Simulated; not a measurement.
# ErSb, HSE06: a self-consistent calculation at fixed positions

Program: an electronic-structure code (development build), plane waves with its own PAW datasets. The cell is a known structure type with other elements put in, at an estimated volume. It was generated, and needn't be a real material.

## Input

Lengths are in Å, energies in eV and positions fractional. Keys for the starting density, mixing and convergence are left out.

```yaml
crystal:
  lattice:
    - [0.0, 3.049136, 3.049136]
    - [3.049136, 0.0, 3.049136]
    - [3.049136, 3.049136, 0.0]
  atoms:
    - { symbol: Er, position: [0.0, 0.0, 0.0], spin: 3.0 }
    - { symbol: Sb, position: [0.5, 0.5, 0.5] }
kpoints:
  mp_grid: { grid: [5, 5, 5], shift: [0, 0, 0] }
magnetization:
  spin_polarized: true
scf:
  occupations: { method: fermi_dirac, width: 0.0373 }
hamiltonian:
  pseudopotentials: { kind: paw }
  xc: hse06
basis:
  ecutwfc: 420
```

## Result

- Free energy: -18578.5706 eV per cell, -9289.2853 eV per atom (its zero depends on the PAW datasets)
- Energy extrapolated to zero smearing: -18578.5704 eV per cell
- Valence electrons: 37
- k-points at the start of the run: 10
- Spin: collinear
- Total spin moment of the cell: about 3.0 μB

Electrons near each atom are the smooth valence density's integral over a sphere (radii in Å: Er 1.40, Sb 1.40). The spheres may overlap, only waves up to 11 Å⁻¹ are summed, and the values aren't ionic charges. The spin moments are the program's own, from other spheres that don't overlap.

| Atom | Electrons | Spin moment, μB |
|---|---|---|
| Er 1 | 19.72 | 3.03 |
| Sb 2 | 13.36 | -0.03 |

Long-wave Fourier components of the smooth valence density, as its integral over the cell times exp(-iG·r), in electrons:

| h k l | d, Å | Re | Im |
|---|---|---|---|
| 0 0 1 | 3.521 | 5.59 | 0.00 |
| 0 1 0 | 3.521 | 5.59 | 0.00 |
| 1 0 0 | 3.521 | 5.59 | 0.00 |
| 1 1 1 | 3.521 | 5.59 | 0.00 |
| 0 1 1 | 3.049 | 23.5 | 0.00 |
| 1 0 1 | 3.049 | 23.5 | 0.00 |
| 1 1 0 | 3.049 | 23.5 | 0.00 |
| 1 2 1 | 2.156 | 17.3 | 0.00 |
| 2 1 1 | 2.156 | 17.3 | 0.00 |
| 0 1 -1 | 2.156 | 17.3 | 0.00 |
| 1 0 -1 | 2.156 | 17.3 | 0.00 |
| 1 1 2 | 2.156 | 17.3 | 0.00 |
| 1 -1 0 | 2.156 | 17.3 | 0.00 |
| 0 1 2 | 1.839 | 3.96 | 0.00 |

This state isn't known to be the ground state. A hybrid can settle in a wrong state on a partly filled d or f shell, so these values are doubtful.
